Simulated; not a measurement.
# Pr2Co2AlC, PBE: a self-consistent calculation at fixed positions

Program: an electronic-structure code (development build), plane waves with its own PAW datasets. The cell matches entry 7713550 of the Crystallography Open Database, at 0.962 times its volume per atom.

## Input

Lengths are in Å, energies in eV and positions fractional. Keys for the starting density, mixing and convergence are left out.

```yaml
crystal:
  lattice:
    - [-2.0379353, 3.01825671, 4.36510045]
    - [2.0379353, -3.01825671, 4.36510045]
    - [2.0379353, 3.01825671, -4.36510045]
  atoms:
    - { symbol: Pr, position: [0.19019, 0.69019, 0.5] }
    - { symbol: Pr, position: [0.80981, 0.30981, 0.5] }
    - { symbol: Co, position: [0.29263, 0.0, 0.29263] }
    - { symbol: Co, position: [0.70737, 0.0, 0.70737] }
    - { symbol: Al, position: [0.5, 0.5, 0.0] }
    - { symbol: C, position: [0.0, 0.0, 0.0] }
kpoints:
  mp_grid: { grid: [4, 5, 5], shift: [0.5, 0.0, 0.0] }
magnetization:
  spin_polarized: true
scf:
  occupations: { method: gaussian, width: 0.1653 }
hamiltonian:
  pseudopotentials: { kind: paw }
  xc: pbe
basis:
  ecutwfc: 420
```

## Result

- Free energy: -24911.9218 eV per cell, -4151.9870 eV per atom (its zero depends on the PAW datasets)
- Energy extrapolated to zero smearing: -24911.8198 eV per cell
- Valence electrons: 67
- k-points at the start of the run: 50
- Spin: collinear
- Total spin moment of the cell: about 4.5 μB

Electrons near each atom are the smooth valence density's integral over a sphere (radii in Å: Pr 1.40, Co 1.39, Al 1.40, C 1.06). The spheres may overlap, only waves up to 11 Å⁻¹ are summed, and the values aren't ionic charges. The spin moments are the program's own, from other spheres that don't overlap.

| Atom | Electrons | Spin moment, μB |
|---|---|---|
| Pr 1 | 10.49 | 2.00 |
| Pr 2 | 10.49 | 2.00 |
| Co 3 | 17.29 | -0.05 |
| Co 4 | 17.29 | -0.05 |
| Al 5 | 2.38 | 0.00 |
| C 6 | 4.02 | 0.00 |

Long-wave Fourier components of the smooth valence density, as its integral over the cell times exp(-iG·r), in electrons:

| h k l | d, Å | Re | Im |
|---|---|---|---|
| 0 1 -1 | 4.965 | 0.36 | 0.00 |
| 1 0 0 | 4.965 | 0.37 | 0.00 |
| 1 1 -1 | 4.365 | 21.7 | 0.00 |
| 0 1 0 | 3.693 | 24.2 | 0.00 |
| 1 0 -1 | 3.693 | 24.2 | 0.00 |
| 0 0 1 | 3.378 | -16.8 | 0.00 |
| 1 -1 0 | 3.378 | -16.8 | 0.00 |
| 1 -1 1 | 3.018 | -7.48 | 0.00 |
| 0 2 -1 | 2.671 | 2.99 | 0.00 |
| 1 1 0 | 2.671 | 2.99 | 0.00 |
| 1 1 -2 | 2.671 | 2.99 | 0.00 |
| 2 0 -1 | 2.671 | 3.00 | 0.00 |
| 1 2 -2 | 2.621 | -12.6 | 0.00 |
| 2 1 -1 | 2.621 | -12.6 | 0.00 |

This state isn't known to be the ground state. An open f shell has many self-consistent states, and a run often ends in a higher one.
